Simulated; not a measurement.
# Rh2O2Nd2, r2SCAN: a self-consistent calculation at fixed positions

Program: an electronic-structure code (development build), plane waves with its own PAW datasets. The cell is a known structure type with other elements put in, at an estimated volume. It was generated, and needn't be a real material.

## Input

Lengths are in Å, energies in eV and positions fractional. Keys for the starting density, mixing and convergence are left out.

```yaml
crystal:
  lattice:
    - [3.59302, 0.0, 0.0]
    - [0.0, 3.59302, 0.0]
    - [0.0, 0.0, 7.19879]
  atoms:
    - { symbol: Rh, position: [0.5, 0.0, 0.655] }
    - { symbol: Rh, position: [0.0, 0.5, 0.345] }
    - { symbol: O, position: [0.0, 0.0, 0.0] }
    - { symbol: O, position: [0.5, 0.5, 0.0] }
    - { symbol: Nd, position: [0.5, 0.0, 0.1464] }
    - { symbol: Nd, position: [0.0, 0.5, 0.8536] }
kpoints:
  mp_grid: { grid: [5, 5, 3], shift: [0.0, 0.0, 0.5] }
magnetization:
  spin_polarized: false
scf:
  occupations: { method: cold, width: 0.03 }
hamiltonian:
  pseudopotentials: { kind: paw }
  xc: r2scan
basis:
  ecutwfc: 500
```

## Result

- Free energy: -28654.7972 eV per cell, -4775.7995 eV per atom (its zero depends on the PAW datasets)
- Energy extrapolated to zero smearing: -28654.7964 eV per cell
- Valence electrons: 74
- k-points at the start of the run: 38 (the crystal's symmetry wasn't imposed)
- Spin: not polarised

Electrons near each atom are the smooth valence density's integral over a sphere (radii in Å: Rh 1.40, O 0.95, Nd 1.40). The spheres may overlap, only waves up to 11 Å⁻¹ are summed, and the values aren't ionic charges.

| Atom | Electrons |
|---|---|
| Rh 1 | 16.08 |
| Rh 2 | 16.08 |
| O 3 | 5.99 |
| O 4 | 5.99 |
| Nd 5 | 12.25 |
| Nd 6 | 12.25 |

Long-wave Fourier components of the smooth valence density, as its integral over the cell times exp(-iG·r), in electrons:

| h k l | d, Å | Re | Im |
|---|---|---|---|
| 0 0 1 | 7.199 | 8.35 | 0.00 |
| 0 0 2 | 3.599 | -3.60 | 0.00 |
| 0 1 1 | 3.215 | 0.00 | 7.52 |
| 0 1 -1 | 3.215 | 0.00 | -7.52 |
| 1 0 1 | 3.215 | 0.00 | -7.52 |
| 1 0 -1 | 3.215 | 0.00 | 7.52 |
| 0 1 2 | 2.543 | 0.00 | -27.0 |
| 0 1 -2 | 2.543 | 0.00 | 27.0 |
| 1 0 2 | 2.543 | 0.00 | 27.0 |
| 1 0 -2 | 2.543 | 0.00 | -27.0 |
| 1 1 0 | 2.541 | -20.5 | 0.00 |
| 1 -1 0 | 2.541 | -20.6 | 0.00 |
| 0 0 3 | 2.400 | 15.8 | 0.00 |
| 1 1 1 | 2.396 | 11.6 | 0.00 |

This state isn't known to be the ground state.
